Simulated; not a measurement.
# ClTmRh3, PBE: a self-consistent calculation at fixed positions

Program: an electronic-structure code (development build), plane waves with its own PAW datasets. The cell is a crystal's, with a point defect. It was generated, and needn't be a real material.

## Input

Lengths are in Å, energies in eV and positions fractional. Keys for the starting density, mixing and convergence are left out.

```yaml
crystal:
  lattice:
    - [4.348816, 0.082376, 0.077958]
    - [0.082376, 4.564021, 0.018746]
    - [0.077958, 0.018746, 4.310107]
  atoms:
    - { symbol: Cl, position: [0.479455, 0.474593, 0.488553] }
    - { symbol: Tm, position: [0.005283, 0.046828, 0.952534] }
    - { symbol: Rh, position: [0.982554, 0.474314, 0.533225] }
    - { symbol: Rh, position: [0.484269, 0.988665, 0.53409] }
    - { symbol: Rh, position: [0.489025, 0.513204, 0.971575] }
kpoints:
  mp_grid: { grid: [4, 4, 4], shift: [0.5, 0.0, 0.0] }
magnetization:
  spin_polarized: false
scf:
  occupations: { method: fermi_dirac }
  lower_state_search: "off"
hamiltonian:
  pseudopotentials: { kind: paw }
  xc: pbe
basis:
  ecutwfc: 420
```

## Result

- Free energy: -33198.3611 eV per cell, -6639.6722 eV per atom (its zero depends on the PAW datasets)
- Energy extrapolated to zero smearing: -33198.0898 eV per cell
- Valence electrons: 81
- k-points at the start of the run: 32
- Spin: not polarised

Electrons near each atom are the smooth valence density's integral over a sphere (radii in Å: Cl 1.28, Tm 1.40, Rh 1.40). The spheres may overlap, only waves up to 11 Å⁻¹ are summed, and the values aren't ionic charges.

| Atom | Electrons |
|---|---|
| Cl 1 | 7.24 |
| Tm 2 | 20.94 |
| Rh 3 | 16.62 |
| Rh 4 | 16.41 |
| Rh 5 | 16.62 |

Long-wave Fourier components of the smooth valence density, as its integral over the cell times exp(-iG·r), in electrons:

| h k l | d, Å | Re | Im |
|---|---|---|---|
| 0 1 0 | 4.561 | -0.31 | -6.43 |
| 1 0 0 | 4.345 | 0.42 | -2.04 |
| 0 0 1 | 4.308 | -0.02 | 13.3 |
| 1 1 0 | 3.205 | 8.15 | -9.36 |
| 0 1 1 | 3.144 | 8.60 | 0.93 |
| 0 1 -1 | 3.120 | 5.75 | -4.94 |
| 1 0 1 | 3.115 | 8.16 | 2.06 |
| 1 -1 0 | 3.090 | 7.75 | 5.95 |
| 1 0 -1 | 3.006 | 7.49 | -3.84 |
| 1 1 1 | 2.611 | 40.0 | 0.32 |
| 1 -1 1 | 2.535 | 35.9 | 6.30 |
| 1 1 -1 | 2.534 | 34.4 | -2.93 |
| 1 -1 -1 | 2.487 | 37.9 | 3.05 |
| 0 2 0 | 2.281 | 36.4 | -4.22 |

This state isn't known to be the ground state.
